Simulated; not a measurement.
# Ba2FeMoO6, PBEsol: a self-consistent calculation at fixed positions

Program: an electronic-structure code (development build), plane waves with its own PAW datasets. The cell is a slab in vacuum. It was generated, and needn't be a real material.

## Input

Lengths are in Å, energies in eV and positions fractional. Keys for the starting density, mixing and convergence are left out.

```yaml
crystal:
  lattice:
    - [5.79602, 0.0, 0.0]
    - [-2.928736, 5.097194, 0.0]
    - [0.0, 0.0, 20.62808969]
  atoms:
    - { symbol: Ba, position: [0.731048, 0.284735, 0.41205948] }
    - { symbol: Ba, position: [0.066424, 0.916621, 0.52516039] }
    - { symbol: Fe, position: [0.366062, 0.582248, 0.47225269], spin: 4.0 }
    - { symbol: Mo, position: [0.725909, 0.29302, 0.58794052], spin: 2.0 }
    - { symbol: O, position: [0.067843, 0.470805, 0.53260859] }
    - { symbol: O, position: [0.235404, 0.31663, 0.41782605] }
    - { symbol: O, position: [0.69833, 0.755278, 0.42147893] }
    - { symbol: O, position: [0.560918, 0.983103, 0.52621892] }
    - { symbol: O, position: [0.189779, 0.812727, 0.4159554] }
    - { symbol: O, position: [0.568897, 0.459423, 0.53783037] }
kpoints:
  mp_grid: { grid: [4, 4, 1], shift: [0.5, 0.5, 0.0] }
magnetization:
  spin_polarized: true
scf:
  occupations: { method: gaussian, width: 0.207 }
hamiltonian:
  pseudopotentials: { kind: paw }
  xc: pbesol
efield:
  axis: 3
  dipole_correction: true
  amplitude: -0.296
basis:
  ecutwfc: 420
```

## Result

- Free energy: -24433.6611 eV per cell, -2443.3661 eV per atom (its zero depends on the PAW datasets)
- Energy extrapolated to zero smearing: -24433.6091 eV per cell
- Valence electrons: 86
- k-points at the start of the run: 8
- Spin: collinear
- Total spin moment of the cell: about 6.0 μB

Electrons near each atom are the smooth valence density's integral over a sphere (radii in Å: Ba 1.40, Fe 1.40, Mo 1.40, O 0.95). The spheres may overlap, only waves up to 11 Å⁻¹ are summed, and the values aren't ionic charges. The spin moments are the program's own, from other spheres that don't overlap.

| Atom | Electrons | Spin moment, μB |
|---|---|---|
| Ba 1 | 7.31 | 0.01 |
| Ba 2 | 7.41 | 0.01 |
| Fe 3 | 16.05 | 2.60 |
| Mo 4 | 12.66 | 1.08 |
| O 5 | 5.60 | 0.06 |
| O 6 | 5.51 | 0.26 |
| O 7 | 5.42 | 0.09 |
| O 8 | 5.54 | 0.05 |
| O 9 | 5.38 | -0.23 |
| O 10 | 5.59 | 0.06 |

Long-wave Fourier components of the smooth valence density, as its integral over the cell times exp(-iG·r), in electrons:

| h k l | d, Å | Re | Im |
|---|---|---|---|
| 0 0 1 | 20.628 | -78.4 | -4.28 |
| 0 0 2 | 10.314 | 58.4 | 7.01 |
| 0 0 3 | 6.876 | -32.8 | -7.07 |
| 0 0 4 | 5.157 | 9.20 | 4.28 |
| 0 1 0 | 5.097 | -15.8 | -2.81 |
| 1 -1 0 | 5.052 | -8.42 | 4.65 |
| 1 0 0 | 5.026 | -9.99 | 0.85 |
| 0 1 1 | 4.948 | 21.0 | 1.64 |
| 0 1 -1 | 4.948 | 8.69 | 0.50 |
| 1 -1 1 | 4.907 | 11.0 | -11.1 |
| 1 -1 -1 | 4.907 | 2.34 | 0.10 |
| 1 0 1 | 4.883 | 2.58 | 1.29 |
| 1 0 -1 | 4.883 | 16.5 | 0.29 |
| 0 1 2 | 4.570 | -22.8 | 1.91 |

This state isn't known to be the ground state.
